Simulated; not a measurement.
# BaTe, PBE with spin-orbit coupling: a self-consistent calculation at fixed positions

Program: an electronic-structure code (development build), plane waves with its own PAW datasets. The cell matches entry 1010423 of the Crystallography Open Database, at 0.974 times its volume per atom.

## Input

Lengths are in Å, energies in eV and positions fractional. Keys for the starting density, mixing and convergence are left out.

```yaml
crystal:
  lattice:
    - [0.0, 3.3804166, 3.3804166]
    - [3.3804166, 0.0, 3.3804166]
    - [3.3804166, 3.3804166, 0.0]
  atoms:
    - { symbol: Ba, position: [0.0, 0.0, 0.0] }
    - { symbol: Te, position: [0.5, 0.5, 0.5] }
kpoints:
  mp_grid: { grid: [5, 5, 5], shift: [0.0, 0.0, 0.0] }
magnetization:
  noncollinear: true
  spin_orbit: true
scf:
  occupations: { method: fermi_dirac, width: 0.0195 }
hamiltonian:
  pseudopotentials: { kind: paw_fr }
  xc: pbe
basis:
  ecutwfc: 420
```

## Result

- Free energy: -12940.4561 eV per cell, -6470.2280 eV per atom (its zero depends on the PAW datasets)
- Energy extrapolated to zero smearing: -12940.4561 eV per cell
- Valence electrons: 26
- k-points at the start of the run: 10
- Spin: spinor wavefunctions, with every site's spin moment under 0.01 μB

Electrons near each atom are the smooth valence density's integral over a sphere (radii in Å: Ba 1.40, Te 1.40). The spheres may overlap, only waves up to 11 Å⁻¹ are summed, and the values aren't ionic charges.

| Atom | Electrons |
|---|---|
| Ba 1 | 7.40 |
| Te 2 | 14.26 |

Long-wave Fourier components of the smooth valence density, as its integral over the cell times exp(-iG·r), in electrons:

| h k l | d, Å | Re | Im |
|---|---|---|---|
| 0 1 0 | 3.903 | -6.48 | 0.00 |
| 1 0 0 | 3.903 | -6.48 | 0.00 |
| 1 1 1 | 3.903 | -6.48 | 0.00 |
| 0 0 1 | 3.903 | -6.48 | 0.00 |
| 0 1 1 | 3.380 | 14.6 | 0.00 |
| 1 0 1 | 3.380 | 14.6 | 0.00 |
| 1 1 0 | 3.380 | 14.6 | 0.00 |
| 1 1 2 | 2.390 | 9.42 | 0.00 |
| 1 2 1 | 2.390 | 9.42 | 0.00 |
| 1 -1 0 | 2.390 | 9.42 | 0.00 |
| 2 1 1 | 2.390 | 9.42 | 0.00 |
| 0 1 -1 | 2.390 | 9.42 | 0.00 |
| 1 0 -1 | 2.390 | 9.42 | 0.00 |
| 1 2 2 | 2.038 | -4.96 | 0.00 |

This state isn't known to be the ground state.
